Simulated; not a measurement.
# Ba4S8Ag8, r2SCAN: a self-consistent calculation at fixed positions

Program: an electronic-structure code (development build), plane waves with its own PAW datasets. The cell is a crystal's, with a point defect. It was generated, and needn't be a real material. It carries a charge of +1 e.

## Input

Lengths are in Å, energies in eV and positions fractional. Keys for the starting density, mixing and convergence are left out.

```yaml
crystal:
  lattice:
    - [6.600406, 3.694752, 0.148478]
    - [-4.335538, 7.277383, 0.094371]
    - [0.083071, 0.137329, 6.857935]
  atoms:
    - { symbol: Ba, position: [0.001807, 0.014557, 0.998082] }
    - { symbol: Ba, position: [0.990874, 0.488316, 0.003777] }
    - { symbol: Ba, position: [0.497422, 0.250216, 0.996275] }
    - { symbol: Ba, position: [0.497337, 0.739349, 0.014022] }
    - { symbol: S, position: [0.163108, 0.239169, 0.630984] }
    - { symbol: Ag, position: [0.168635, 0.732903, 0.622467] }
    - { symbol: Ag, position: [0.677419, 8.8e-05, 0.608381] }
    - { symbol: Ag, position: [0.665243, 0.506877, 0.60757] }
    - { symbol: Ag, position: [0.33402, 0.481582, 0.3867] }
    - { symbol: Ag, position: [0.330337, 0.003742, 0.393978] }
    - { symbol: Ag, position: [0.849362, 0.252984, 0.395052] }
    - { symbol: Ag, position: [0.829373, 0.752722, 0.395249] }
    - { symbol: S, position: [0.148612, 0.263806, 0.262709] }
    - { symbol: S, position: [0.169261, 0.763758, 0.267779] }
    - { symbol: S, position: [0.657492, 0.012524, 0.25624] }
    - { symbol: S, position: [0.649029, 0.50382, 0.222251] }
    - { symbol: S, position: [0.351089, 0.507501, 0.754623] }
    - { symbol: Ag, position: [0.32869, 0.003516, 0.737574] }
    - { symbol: S, position: [0.80734, 0.236831, 0.749192] }
    - { symbol: S, position: [0.819618, 0.751086, 0.749704] }
kpoints:
  mp_grid: { grid: [3, 2, 3], shift: [0.0, 0.5, 0.0] }
magnetization:
  spin_polarized: false
scf:
  occupations: { method: fermi_dirac }
  lower_state_search: "off"
hamiltonian:
  pseudopotentials: { kind: paw }
  xc: r2scan
total_charge: 1
basis:
  ecutwfc: 500
```

## Result

- Free energy: -91960.0836 eV per cell, -4598.0042 eV per atom (its zero depends on the PAW datasets)
- Energy extrapolated to zero smearing: -91959.9525 eV per cell
- Valence electrons: 239
- k-points at the start of the run: 9
- Spin: not polarised

Electrons near each atom are the smooth valence density's integral over a sphere (radii in Å: Ba 1.40, S 1.32, Ag 1.40). The spheres may overlap, only waves up to 11 Å⁻¹ are summed, and the values aren't ionic charges.

| Atom | Electrons |
|---|---|
| Ba 1 | 7.41 |
| Ba 2 | 7.41 |
| Ba 3 | 7.46 |
| Ba 4 | 7.47 |
| S 5 | 5.17 |
| Ag 6 | 18.10 |
| Ag 7 | 18.20 |
| Ag 8 | 18.07 |
| Ag 9 | 18.08 |
| Ag 10 | 18.16 |
| Ag 11 | 18.14 |
| Ag 12 | 18.08 |
| S 13 | 5.45 |
| S 14 | 5.40 |
| S 15 | 5.41 |
| S 16 | 5.43 |
| S 17 | 5.40 |
| Ag 18 | 18.31 |
| S 19 | 5.46 |
| S 20 | 5.42 |

Long-wave Fourier components of the smooth valence density, as the integral over the cell of the density times exp(-iG·r), in electrons:

| h k l | d, Å | Re | Im |
|---|---|---|---|
| 0 1 0 | 8.466 | 10.9 | 8.91 |
| 1 0 0 | 7.557 | -11.9 | 0.21 |
| 0 0 1 | 6.853 | -67.7 | 6.01 |
| 1 -1 0 | 5.717 | -10.9 | -12.7 |
| 1 1 0 | 5.562 | 3.70 | -5.60 |
| 0 1 1 | 5.388 | -11.8 | 3.31 |
| 0 1 -1 | 5.267 | 6.89 | -20.6 |
| 1 0 1 | 5.182 | 6.04 | -16.1 |
| 1 0 -1 | 4.977 | 0.16 | 2.00 |
| 1 -1 1 | 4.423 | 20.3 | -8.93 |
| 1 1 1 | 4.417 | 0.55 | -2.02 |
| 1 -1 -1 | 4.358 | -8.15 | 16.3 |
| 0 2 0 | 4.233 | 22.3 | -3.26 |
| 1 1 -1 | 4.226 | -7.43 | -7.47 |

This state isn't known to be the ground state.
